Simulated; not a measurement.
# LaBAl2Ru2, a composed functional: a self-consistent calculation at fixed positions

Program: an electronic-structure code (development build), plane waves with its own PAW datasets. The cell is a slab in vacuum. It was generated, and needn't be a real material.

## Input

Lengths are in Å, energies in eV and positions fractional. Keys for the starting density, mixing and convergence are left out.

```yaml
crystal:
  lattice:
    - [4.187385, 0.0, 0.0]
    - [0.00857, 5.635404, 0.0]
    - [0.0, 0.0, 19.19702191]
  atoms:
    - { symbol: La, position: [0.012427, 0.495265, 0.55722299] }
    - { symbol: B, position: [0.993477, 0.035054, 0.55447968] }
    - { symbol: Al, position: [0.507259, 0.270935, 0.44277701] }
    - { symbol: Al, position: [0.515872, 0.727882, 0.45183703] }
    - { symbol: Ru, position: [0.472312, 0.000699, 0.55006295] }
    - { symbol: Ru, position: [0.965372, 0.011225, 0.44725667] }
kpoints:
  mp_grid: { grid: [4, 3, 1], shift: [0.0, 0.0, 0.0] }
magnetization:
  spin_polarized: false
scf:
  occupations: { method: fermi_dirac, width: 0.0811 }
  lower_state_search: "off"
hamiltonian:
  pseudopotentials: { kind: paw }
  xc: { exchange: rpw86, correlation: pbe }
efield:
  axis: 3
  dipole_correction: true
basis:
  ecutwfc: 420
```

## Result

- Free energy: -19403.3091 eV per cell, -3233.8848 eV per atom (its zero depends on the PAW datasets)
- Energy extrapolated to zero smearing: -19403.2366 eV per cell
- Valence electrons: 52
- k-points at the start of the run: 7
- Spin: not polarised

Electrons near each atom are the smooth valence density's integral over a sphere (radii in Å: La 1.40, B 1.15, Al 1.40, Ru 1.40). The spheres may overlap, only waves up to 11 Å⁻¹ are summed, and the values aren't ionic charges.

| Atom | Electrons |
|---|---|
| La 1 | 8.20 |
| B 2 | 3.02 |
| Al 3 | 2.23 |
| Al 4 | 2.27 |
| Ru 5 | 15.31 |
| Ru 6 | 15.24 |

Long-wave Fourier components of the smooth valence density, as its integral over the cell times exp(-iG·r), in electrons:

| h k l | d, Å | Re | Im |
|---|---|---|---|
| 0 0 1 | 19.197 | -48.2 | 2.58 |
| 0 0 2 | 9.598 | 37.8 | -4.61 |
| 0 0 3 | 6.399 | -23.9 | 5.76 |
| 0 1 0 | 5.635 | 21.6 | -1.83 |
| 0 1 1 | 5.407 | -20.5 | -0.09 |
| 0 1 -1 | 5.407 | -20.2 | 3.41 |
| 0 1 2 | 4.860 | 17.0 | 1.88 |
| 0 1 -2 | 4.860 | 16.6 | -4.30 |
| 0 0 4 | 4.799 | 9.62 | -5.94 |
| 0 1 3 | 4.229 | -11.8 | -3.11 |
| 0 1 -3 | 4.229 | -11.4 | 4.35 |
| 1 0 0 | 4.187 | 5.57 | 0.34 |
| 1 0 1 | 4.091 | -3.34 | -4.27 |
| 1 0 -1 | 4.091 | -6.79 | 3.66 |

This state isn't known to be the ground state.
